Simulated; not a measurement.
# BeC2H6, BLYP: a self-consistent calculation at fixed positions

Program: an electronic-structure code (development build), plane waves with its own PAW datasets. The system is an isolated atom, molecule or cluster in a periodic box.

## Input

Lengths are in Å, energies in eV and positions fractional. Keys for the starting density, mixing and convergence are left out.

```yaml
crystal:
  lattice:
    - [12.752891, 0.0, 0.0]
    - [0.0, 12.752891, 0.0]
    - [0.0, 0.0, 12.752891]
  atoms:
    - { symbol: Be, position: [0.5, 0.5, 0.5] }
    - { symbol: C, position: [0.5, 0.5, 0.627644912] }
    - { symbol: H, position: [0.5, 0.580682822, 0.655850282] }
    - { symbol: H, position: [0.430126627, 0.459658589, 0.655850282] }
    - { symbol: H, position: [0.569873373, 0.459658589, 0.655850282] }
    - { symbol: C, position: [0.5, 0.5, 0.372355088] }
    - { symbol: H, position: [0.5, 0.580682822, 0.344149718] }
    - { symbol: H, position: [0.569873373, 0.459658589, 0.344149718] }
    - { symbol: H, position: [0.430126627, 0.459658589, 0.344149718] }
kpoints:
  mp_grid: { grid: [1, 1, 1], shift: [0.0, 0.0, 0.0] }
magnetization:
  spin_polarized: false
scf:
  occupations: { method: gaussian, width: 0.0264 }
  lower_state_search: "off"
hamiltonian:
  pseudopotentials: { kind: paw }
  xc: blyp
basis:
  ecutwfc: 420
```

## Result

- Free energy: -693.0284 eV per cell, -77.0032 eV per atom (its zero depends on the PAW datasets)
- Energy extrapolated to zero smearing: -693.0284 eV per cell
- Valence electrons: 16
- k-points at the start of the run: 1
- Spin: not polarised

Electrons near each atom are the smooth valence density's integral over a sphere (radii in Å: Be 1.31, C 1.06, H 0.66). The spheres may overlap, only waves up to 11 Å⁻¹ are summed, and the values aren't ionic charges.

| Atom | Electrons |
|---|---|
| Be 1 | 2.68 |
| C 2 | 4.53 |
| H 3 | 0.87 |
| H 4 | 0.87 |
| H 5 | 0.87 |
| C 6 | 4.53 |
| H 7 | 0.87 |
| H 8 | 0.87 |
| H 9 | 0.87 |

Long-wave Fourier components of the smooth valence density, as its integral over the cell times exp(-iG·r), in electrons:

| h k l | d, Å | Re | Im |
|---|---|---|---|
| 0 0 1 | 12.753 | -10.5 | 0.00 |
| 0 1 0 | 12.753 | -15.2 | -0.03 |
| 1 0 0 | 12.753 | -15.2 | 0.00 |
| 0 1 1 | 9.018 | 9.92 | 0.02 |
| 0 1 -1 | 9.018 | 9.92 | 0.02 |
| 1 0 1 | 9.018 | 9.92 | 0.00 |
| 1 0 -1 | 9.018 | 9.92 | 0.00 |
| 1 1 0 | 9.018 | 14.4 | -0.05 |
| 1 -1 0 | 9.018 | 14.4 | 0.05 |
| 1 1 1 | 7.363 | -9.43 | 0.03 |
| 1 1 -1 | 7.363 | -9.43 | 0.03 |
| 1 -1 1 | 7.363 | -9.43 | -0.03 |
| 1 -1 -1 | 7.363 | -9.43 | -0.03 |
| 0 0 2 | 6.376 | -0.94 | 0.00 |

This state isn't known to be the ground state.
